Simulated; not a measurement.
# AlLa3, PBE: a self-consistent calculation at fixed positions

Program: an electronic-structure code (development build), plane waves with its own PAW datasets. The cell is a known structure type with other elements put in, then strained and with its atoms displaced. It was generated, and needn't be a real material.

## Input

Lengths are in Å, energies in eV and positions fractional. Keys for the starting density, mixing and convergence are left out.

```yaml
crystal:
  lattice:
    - [5.084034, -0.045717, 0.021345]
    - [-0.045717, 5.12439, -0.045131]
    - [0.021345, -0.045131, 5.080299]
  atoms:
    - { symbol: Al, position: [0.015843, 0.007604, 0.013149] }
    - { symbol: La, position: [0.035483, 0.502568, 0.476234] }
    - { symbol: La, position: [0.50582, 0.039991, 0.516715] }
    - { symbol: La, position: [0.490262, 0.568639, 0.014221] }
kpoints:
  mp_grid: { grid: [4, 4, 4], shift: [0.0, 0.5, 0.0] }
magnetization:
  spin_polarized: false
scf:
  occupations: { method: fermi_dirac }
  lower_state_search: "off"
hamiltonian:
  pseudopotentials: { kind: paw }
  xc: pbe
basis:
  ecutwfc: 420
```

## Result

- Free energy: -19288.3807 eV per cell, -4822.0952 eV per atom (its zero depends on the PAW datasets)
- Energy extrapolated to zero smearing: -19288.2916 eV per cell
- Valence electrons: 36
- k-points at the start of the run: 32
- Spin: not polarised

Electrons near each atom are the smooth valence density's integral over a sphere (radii in Å: Al 1.40, La 1.40). The spheres may overlap, only waves up to 11 Å⁻¹ are summed, and the values aren't ionic charges.

| Atom | Electrons |
|---|---|
| Al 1 | 1.82 |
| La 2 | 8.28 |
| La 3 | 8.27 |
| La 4 | 8.28 |

Long-wave Fourier components of the smooth valence density, as its integral over the cell times exp(-iG·r), in electrons:

| h k l | d, Å | Re | Im |
|---|---|---|---|
| 0 1 0 | 5.123 | -5.22 | 1.32 |
| 1 0 0 | 5.083 | -5.82 | -2.04 |
| 0 0 1 | 5.080 | -5.54 | -1.16 |
| 1 -1 0 | 3.641 | -4.68 | 2.39 |
| 0 1 -1 | 3.639 | -3.99 | 1.69 |
| 1 0 1 | 3.608 | -4.30 | -0.37 |
| 1 0 -1 | 3.579 | -3.78 | 1.43 |
| 1 1 0 | 3.577 | -4.19 | 0.70 |
| 0 1 1 | 3.576 | -3.25 | 4.90 |
| 1 -1 1 | 2.985 | 11.8 | 1.66 |
| 1 -1 -1 | 2.934 | 10.7 | 1.95 |
| 1 1 -1 | 2.933 | 11.2 | -3.19 |
| 1 1 1 | 2.916 | 10.9 | -3.54 |
| 0 2 0 | 2.562 | 7.46 | -3.70 |

This state isn't known to be the ground state.
